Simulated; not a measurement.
# C4Li4, a composed functional: a self-consistent calculation at fixed positions

Program: an electronic-structure code (development build), plane waves with its own PAW datasets. The cell is disordered. It was generated, and needn't be a real material.

## Input

Lengths are in Å, energies in eV and positions fractional. Keys for the starting density, mixing and convergence are left out.

```yaml
crystal:
  lattice:
    - [5.20385, 0.603518, -0.35402]
    - [0.32029, 4.195966, -0.099298]
    - [-0.077779, 0.331602, 4.871163]
  atoms:
    - { symbol: C, position: [0.965076, 0.265225, 0.648185] }
    - { symbol: C, position: [0.312275, 0.340735, 0.559066] }
    - { symbol: C, position: [0.001884, 0.882776, 0.403599] }
    - { symbol: C, position: [0.773753, 0.676354, 0.780882] }
    - { symbol: Li, position: [0.747975, 0.20241, 0.041558] }
    - { symbol: Li, position: [0.229425, 0.3367, 0.085573] }
    - { symbol: Li, position: [0.320855, 0.829555, 0.770333] }
    - { symbol: Li, position: [0.561782, 0.733691, 0.307155] }
kpoints:
  mp_grid: { grid: [4, 5, 4], shift: [0.0, 0.0, 0.0] }
magnetization:
  spin_polarized: false
scf:
  occupations: { method: fermi_dirac }
  lower_state_search: "off"
hamiltonian:
  pseudopotentials: { kind: paw }
  xc: { exchange: r2scan, correlation: pbesol }
basis:
  ecutwfc: 500
```

## Result

- Free energy: -1818.1311 eV per cell, -227.2664 eV per atom (its zero depends on the PAW datasets)
- Energy extrapolated to zero smearing: -1818.0811 eV per cell
- Valence electrons: 28
- k-points at the start of the run: 42
- Spin: not polarised

Electrons near each atom are the smooth valence density's integral over a sphere (radii in Å: C 1.06, Li 1.40). The spheres may overlap, only waves up to 11 Å⁻¹ are summed, and the values aren't ionic charges.

| Atom | Electrons |
|---|---|
| C 1 | 3.27 |
| C 2 | 3.22 |
| C 3 | 3.13 |
| C 4 | 3.19 |
| Li 5 | 2.67 |
| Li 6 | 2.60 |
| Li 7 | 2.86 |
| Li 8 | 2.51 |

Long-wave Fourier components of the smooth valence density, as its integral over the cell times exp(-iG·r), in electrons:

| h k l | d, Å | Re | Im |
|---|---|---|---|
| 1 0 0 | 5.135 | 2.82 | -0.29 |
| 0 0 1 | 4.861 | -3.44 | 3.60 |
| 0 1 0 | 4.124 | -0.69 | -0.62 |
| 1 0 -1 | 3.690 | -1.62 | 1.21 |
| 1 1 0 | 3.575 | -1.08 | -1.48 |
| 1 0 1 | 3.389 | -1.78 | 3.38 |
| 0 1 1 | 3.240 | -0.20 | -2.47 |
| 0 1 -1 | 3.058 | -0.67 | 0.07 |
| 1 -1 0 | 2.946 | 3.82 | 2.88 |
| 1 1 -1 | 2.892 | -3.20 | 1.01 |
| 1 1 1 | 2.868 | 2.72 | -1.22 |
| 1 -1 -1 | 2.628 | -3.88 | 2.13 |
| 2 0 0 | 2.567 | -2.82 | 2.24 |
| 0 0 2 | 2.430 | -0.97 | -1.03 |

This state isn't known to be the ground state.
